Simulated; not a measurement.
# La6Ce2Fe, PBE: a self-consistent calculation at fixed positions

Program: an electronic-structure code (development build), plane waves with its own PAW datasets. The cell is a known structure type with other elements put in, then strained and with its atoms displaced. It was generated, and needn't be a real material.

## Input

Lengths are in Å, energies in eV and positions fractional. Keys for the starting density, mixing and convergence are left out.

```yaml
crystal:
  lattice:
    - [9.895354, -0.102168, 0.196278]
    - [-5.036158, 8.379502, -0.051245]
    - [0.083269, 0.022972, 4.166564]
  atoms:
    - { symbol: La, position: [0.252026, 0.995596, 0.510246] }
    - { symbol: La, position: [0.746759, 0.74703, 0.480106] }
    - { symbol: La, position: [9.1e-05, 0.249353, 0.493395] }
    - { symbol: Ce, position: [0.337218, 0.676203, 0.492193], spin: 1.0 }
    - { symbol: Ce, position: [0.671066, 0.334008, 0.518499], spin: 1.0 }
    - { symbol: Fe, position: [0.000893, 0.994762, 0.007451], spin: 4.0 }
    - { symbol: La, position: [0.600055, 0.994825, 0.00246] }
    - { symbol: La, position: [0.398583, 0.393809, 0.001753] }
    - { symbol: La, position: [0.003797, 0.607827, 0.006241] }
kpoints:
  mp_grid: { grid: [2, 2, 4], shift: [0.5, 0.0, 0.5] }
magnetization:
  spin_polarized: true
scf:
  occupations: { method: fermi_dirac }
hamiltonian:
  pseudopotentials: { kind: paw }
  xc: pbe
basis:
  ecutwfc: 420
```

## Result

- Free energy: -55130.5044 eV per cell, -6125.6116 eV per atom (its zero depends on the PAW datasets)
- Energy extrapolated to zero smearing: -55130.0550 eV per cell
- Valence electrons: 106
- k-points at the start of the run: 8
- Spin: collinear
- Total spin moment of the cell: about 3.8 μB

Electrons near each atom are the smooth valence density's integral over a sphere (radii in Å: La 1.40, Ce 1.40, Fe 1.40). The spheres may overlap, only waves up to 11 Å⁻¹ are summed, and the values aren't ionic charges. The spin moments are the program's own, from other spheres that don't overlap.

| Atom | Electrons | Spin moment, μB |
|---|---|---|
| La 1 | 8.19 | -0.12 |
| La 2 | 8.18 | -0.12 |
| La 3 | 8.16 | -0.13 |
| Ce 4 | 9.37 | 0.95 |
| Ce 5 | 9.36 | 0.99 |
| Fe 6 | 15.15 | 2.60 |
| La 7 | 8.21 | 0.02 |
| La 8 | 8.18 | -0.01 |
| La 9 | 8.19 | 0.01 |

Long-wave Fourier components of the smooth valence density, as its integral over the cell times exp(-iG·r), in electrons:

| h k l | d, Å | Re | Im |
|---|---|---|---|
| 1 -1 0 | 8.583 | 7.86 | -0.87 |
| 1 0 0 | 8.424 | 8.19 | -0.11 |
| 0 1 0 | 8.327 | 9.30 | 1.48 |
| 2 -1 0 | 4.944 | 13.1 | -1.44 |
| 1 -2 0 | 4.885 | 13.0 | 1.52 |
| 1 1 0 | 4.797 | 13.5 | 0.40 |
| 2 -2 0 | 4.291 | 10.2 | -0.94 |
| 2 0 0 | 4.212 | 10.0 | -0.14 |
| 0 0 1 | 4.164 | -0.63 | -1.19 |
| 0 2 0 | 4.163 | 8.38 | 1.82 |
| 1 0 1 | 3.793 | 10.4 | -1.44 |
| 1 -1 1 | 3.789 | 12.2 | -1.96 |
| 0 1 1 | 3.742 | 11.6 | -0.06 |
| 0 1 -1 | 3.707 | 8.66 | 0.63 |

This state isn't known to be the ground state. An open f shell has many self-consistent states, and a run often ends in a higher one.
